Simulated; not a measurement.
# Ni2Ti2, PBE: a self-consistent calculation at fixed positions

Program: an electronic-structure code (development build), plane waves with its own PAW datasets. The cell is disordered. It was generated, and needn't be a real material.

## Input

Lengths are in Å, energies in eV and positions fractional. Keys for the starting density, mixing and convergence are left out.

```yaml
crystal:
  lattice:
    - [4.133922, -0.314191, 0.760502]
    - [-1.156017, 3.873274, 1.005742]
    - [0.329978, 0.280875, 3.937063]
  atoms:
    - { symbol: Ni, position: [0.123013, 0.583696, 0.579642] }
    - { symbol: Ni, position: [0.620526, 0.784394, 0.708289] }
    - { symbol: Ti, position: [0.604382, 0.25198, 0.187089] }
    - { symbol: Ti, position: [0.070448, 0.932988, 0.992792] }
kpoints:
  mp_grid: { grid: [5, 5, 5], shift: [0.5, 0.0, 0.0] }
magnetization:
  spin_polarized: false
scf:
  occupations: { method: fermi_dirac }
  lower_state_search: "off"
hamiltonian:
  pseudopotentials: { kind: paw }
  xc: pbe
basis:
  ecutwfc: 420
```

## Result

- Free energy: -16678.4232 eV per cell, -4169.6058 eV per atom (its zero depends on the PAW datasets)
- Energy extrapolated to zero smearing: -16678.3335 eV per cell
- Valence electrons: 60
- k-points at the start of the run: 63
- Spin: not polarised

Electrons near each atom are the smooth valence density's integral over a sphere (radii in Å: Ni 1.38, Ti 1.40). The spheres may overlap, only waves up to 11 Å⁻¹ are summed, and the values aren't ionic charges.

| Atom | Electrons |
|---|---|
| Ni 1 | 17.90 |
| Ni 2 | 17.91 |
| Ti 3 | 11.05 |
| Ti 4 | 11.12 |

Long-wave Fourier components of the smooth valence density, as its integral over the cell times exp(-iG·r), in electrons:

| h k l | d, Å | Re | Im |
|---|---|---|---|
| 1 0 0 | 3.736 | 0.82 | 1.39 |
| 0 1 0 | 3.663 | -2.06 | 17.0 |
| 0 0 1 | 3.527 | -5.23 | 14.0 |
| 1 -1 0 | 3.374 | -6.18 | 3.41 |
| 0 1 1 | 3.250 | -7.08 | -12.2 |
| 1 0 1 | 3.233 | -1.77 | 5.55 |
| 1 -1 -1 | 2.467 | 27.0 | -15.7 |
| 1 1 1 | 2.437 | 18.1 | -21.1 |
| 1 -1 1 | 2.411 | -4.43 | -7.75 |
| 1 1 0 | 2.211 | -3.56 | 8.62 |
| 1 0 -1 | 2.191 | -1.11 | 3.65 |
| 0 1 -1 | 2.156 | 30.6 | -5.49 |
| 2 -1 0 | 2.023 | -9.62 | 2.76 |
| 1 -2 0 | 1.988 | 24.9 | -7.87 |

This state isn't known to be the ground state.
